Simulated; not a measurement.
# Co6B4Ce2, r2SCAN +U: a self-consistent calculation at fixed positions

Program: an electronic-structure code (development build), plane waves with its own PAW datasets. The cell matches entry 1510931 of the Crystallography Open Database, at 1.037 times its volume per atom.

## Input

Lengths are in Å, energies in eV and positions fractional. Keys for the starting density, mixing and convergence are left out.

```yaml
crystal:
  lattice:
    - [10.24575488, 0.0, 0.0]
    - [-2.56143872, 4.43653738, 0.0]
    - [0.0, 0.0, 3.07514358]
  atoms:
    - { symbol: Co, position: [0.25, 0.0, 0.5], spin: 3.0 }
    - { symbol: Co, position: [0.75, 0.0, 0.5], spin: -3.0 }
    - { symbol: Co, position: [0.25, 0.5, 0.5], spin: 3.0 }
    - { symbol: Co, position: [0.75, 0.5, 0.5], spin: -3.0 }
    - { symbol: Co, position: [0.0, 0.5, 0.5], spin: 3.0 }
    - { symbol: Co, position: [0.5, 0.5, 0.5], spin: -3.0 }
    - { symbol: B, position: [0.16665, 0.6667, 0.0] }
    - { symbol: B, position: [0.66665, 0.6667, 0.0] }
    - { symbol: B, position: [0.3333, 0.3333, 0.0] }
    - { symbol: B, position: [0.8333, 0.3333, 0.0] }
    - { symbol: Ce, position: [0.0, 0.0, 0.0], spin: 1.0 }
    - { symbol: Ce, position: [0.5, 0.0, 0.0], spin: -1.0 }
kpoints:
  mp_grid: { grid: [2, 4, 6], shift: [0.5, 0.0, 0.5] }
magnetization:
  spin_polarized: true
scf:
  occupations: { method: fermi_dirac }
hamiltonian:
  pseudopotentials: { kind: paw }
  xc: r2scan
  hubbard:
    projectors: all-electron-ortho-atomic
    sites:
      - { species: Ce, l: f, u_eff: 4.98 }
      - { species: Co, l: d, u_eff: 2.65 }
basis:
  ecutwfc: 500
```

## Result

- Free energy: -44586.6653 eV per cell, -3715.5554 eV per atom (its zero depends on the PAW datasets)
- Energy extrapolated to zero smearing: -44586.6032 eV per cell
- Valence electrons: 138
- k-points at the start of the run: 24 (the crystal's symmetry wasn't imposed)
- Spin: collinear
- Total spin moment of the cell: about 0.0 μB

Electrons near each atom are the smooth valence density's integral over a sphere (radii in Å: Co 1.39, B 1.15, Ce 1.40). The spheres may overlap, only waves up to 11 Å⁻¹ are summed, and the values aren't ionic charges. The spin moments are the program's own, from other spheres that don't overlap.

| Atom | Electrons | Spin moment, μB |
|---|---|---|
| Co 1 | 17.21 | -1.44 |
| Co 2 | 17.21 | -1.44 |
| Co 3 | 17.21 | -1.44 |
| Co 4 | 17.21 | -1.44 |
| Co 5 | 17.20 | 1.49 |
| Co 6 | 17.20 | 1.49 |
| B 7 | 2.92 | 0.03 |
| B 8 | 2.92 | 0.03 |
| B 9 | 2.92 | 0.03 |
| B 10 | 2.92 | 0.03 |
| Ce 11 | 9.54 | 1.07 |
| Ce 12 | 9.54 | 1.07 |

Long-wave Fourier components of the smooth valence density, as its integral over the cell times exp(-iG·r), in electrons:

| h k l | d, Å | Re | Im |
|---|---|---|---|
| 2 0 0 | 4.436 | -18.6 | 0.00 |
| 2 -1 0 | 4.436 | -18.5 | 0.00 |
| 0 1 0 | 4.436 | -18.5 | 0.00 |
| 0 0 1 | 3.075 | -61.2 | 0.00 |
| 4 -1 0 | 2.561 | -12.5 | 0.00 |
| 2 1 0 | 2.561 | -12.5 | 0.00 |
| 2 -2 0 | 2.561 | -12.4 | 0.00 |
| 2 0 1 | 2.527 | 27.3 | 0.00 |
| 2 0 -1 | 2.527 | 27.3 | 0.00 |
| 2 -1 1 | 2.527 | 27.2 | 0.00 |
| 2 -1 -1 | 2.527 | 27.2 | 0.00 |
| 0 1 1 | 2.527 | 27.2 | 0.00 |
| 0 1 -1 | 2.527 | 27.2 | 0.00 |
| 4 0 0 | 2.218 | 65.4 | 0.00 |

This state isn't known to be the ground state. An open f shell has many self-consistent states, and a run often ends in a higher one.
